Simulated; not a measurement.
# PrH2, r2SCAN: a self-consistent calculation at fixed positions

Program: an electronic-structure code (development build), plane waves with its own PAW datasets. The cell is disordered. It was generated, and needn't be a real material.

## Input

Lengths are in Å, energies in eV and positions fractional. Keys for the starting density, mixing and convergence are left out.

```yaml
crystal:
  lattice:
    - [3.806341, 0.511416, 0.53291]
    - [0.056561, 3.425591, -0.205929]
    - [0.219144, -0.82585, 3.396108]
  atoms:
    - { symbol: Pr, position: [0.532493, 0.060936, 0.774404] }
    - { symbol: H, position: [0.879475, 0.525957, 0.086461] }
    - { symbol: H, position: [0.998694, 0.933654, 0.109874] }
kpoints:
  mp_grid: { grid: [5, 6, 6], shift: [0.0, 0.0, 0.0] }
magnetization:
  spin_polarized: false
scf:
  occupations: { method: cold, width: 0.0109 }
hamiltonian:
  pseudopotentials: { kind: paw }
  xc: r2scan
basis:
  ecutwfc: 500
```

## Result

- Free energy: -6978.9908 eV per cell, -2326.3303 eV per atom (its zero depends on the PAW datasets)
- Energy extrapolated to zero smearing: -6978.9908 eV per cell
- Valence electrons: 15
- k-points at the start of the run: 92
- Spin: not polarised

Electrons near each atom are the smooth valence density's integral over a sphere (radii in Å: Pr 1.40, H 0.66). The spheres may overlap, only waves up to 11 Å⁻¹ are summed, and the values aren't ionic charges.

| Atom | Electrons |
|---|---|
| Pr 1 | 10.43 |
| H 2 | 0.60 |
| H 3 | 0.62 |

Long-wave Fourier components of the smooth valence density, as the integral over the cell of the density times exp(-iG·r), in electrons:

| h k l | d, Å | Re | Im |
|---|---|---|---|
| 1 0 0 | 3.749 | -5.78 | 2.08 |
| 0 0 1 | 3.270 | 2.22 | 5.25 |
| 0 1 0 | 3.217 | 5.57 | -1.90 |
| 0 1 -1 | 2.787 | -1.35 | -4.50 |
| 1 0 1 | 2.779 | -0.55 | -4.90 |
| 1 1 0 | 2.723 | -3.87 | 2.50 |
| 1 -1 1 | 2.249 | -0.12 | -4.05 |
| 1 0 -1 | 2.236 | 0.73 | 4.16 |
| 1 -1 0 | 2.232 | -3.03 | -1.20 |
| 1 1 -1 | 2.224 | 1.44 | 2.88 |
| 0 1 1 | 1.994 | 1.36 | 2.25 |
| 1 1 1 | 1.982 | -1.60 | -2.03 |
| 2 0 0 | 1.874 | 2.27 | -0.42 |
| 2 0 1 | 1.803 | 1.31 | 1.49 |

This state isn't known to be the ground state. Spin polarisation was switched off, and a magnetic state may lie much lower.
